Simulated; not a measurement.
# Pd2Se2, r2SCAN: a self-consistent calculation at fixed positions

Program: an electronic-structure code (development build), plane waves with its own PAW datasets. The cell is a known structure type with other elements put in, at an estimated volume. It was generated, and needn't be a real material.

## Input

Lengths are in Å, energies in eV and positions fractional. Keys for the starting density, mixing and convergence are left out.

```yaml
crystal:
  lattice:
    - [5.44290311, 2.72145155, 2.72145155]
    - [2.72145155, 5.44290311, 2.72145155]
    - [2.72145155, 2.72145155, 5.44290311]
  atoms:
    - { symbol: Pd, position: [0.0, 0.0, 0.0], spin: 2.0 }
    - { symbol: Pd, position: [0.5, 0.5, 0.5], spin: 2.0 }
    - { symbol: Se, position: [0.25, 0.25, 0.25] }
    - { symbol: Se, position: [0.75, 0.75, 0.75] }
kpoints:
  mp_grid: { grid: [6, 6, 6], shift: [0.5, 0.5, 0.5] }
magnetization:
  spin_polarized: true
scf:
  occupations: { method: fermi_dirac }
hamiltonian:
  pseudopotentials: { kind: paw }
  xc: r2scan
basis:
  ecutwfc: 500
```

## Result

- Free energy: -24928.5790 eV per cell, -6232.1448 eV per atom (its zero depends on the PAW datasets)
- Energy extrapolated to zero smearing: -24928.5490 eV per cell
- Valence electrons: 68
- k-points at the start of the run: 28
- Spin: collinear, with every site's spin moment under 0.01 μB

Electrons near each atom are the smooth valence density's integral over a sphere (radii in Å: Pd 1.40, Se 1.40). The spheres may overlap, only waves up to 11 Å⁻¹ are summed, and the values aren't ionic charges.

| Atom | Electrons |
|---|---|
| Pd 1 | 17.14 |
| Pd 2 | 17.14 |
| Se 3 | 14.91 |
| Se 4 | 14.91 |

Long-wave Fourier components of the smooth valence density, as the integral over the cell of the density times exp(-iG·r), in electrons:

| h k l | d, Å | Re | Im |
|---|---|---|---|
| 0 1 1 | 3.143 | 1.80 | 0.00 |
| 1 0 1 | 3.143 | 1.80 | 0.00 |
| 1 1 0 | 3.143 | 1.80 | 0.00 |
| 2 2 2 | 3.143 | 1.80 | 0.00 |
| 1 1 2 | 2.721 | 41.6 | 0.00 |
| 2 1 1 | 2.721 | 41.6 | 0.00 |
| 1 2 1 | 2.721 | 41.6 | 0.00 |
| 1 0 -1 | 1.924 | 28.9 | 0.00 |
| 0 1 -1 | 1.924 | 28.9 | 0.00 |
| 1 -1 0 | 1.924 | 28.9 | 0.00 |
| 3 3 2 | 1.924 | 28.9 | 0.00 |
| 3 2 3 | 1.924 | 28.9 | 0.00 |
| 2 3 3 | 1.924 | 28.9 | 0.00 |
| 0 0 2 | 1.641 | -2.10 | 0.00 |

This state isn't known to be the ground state.
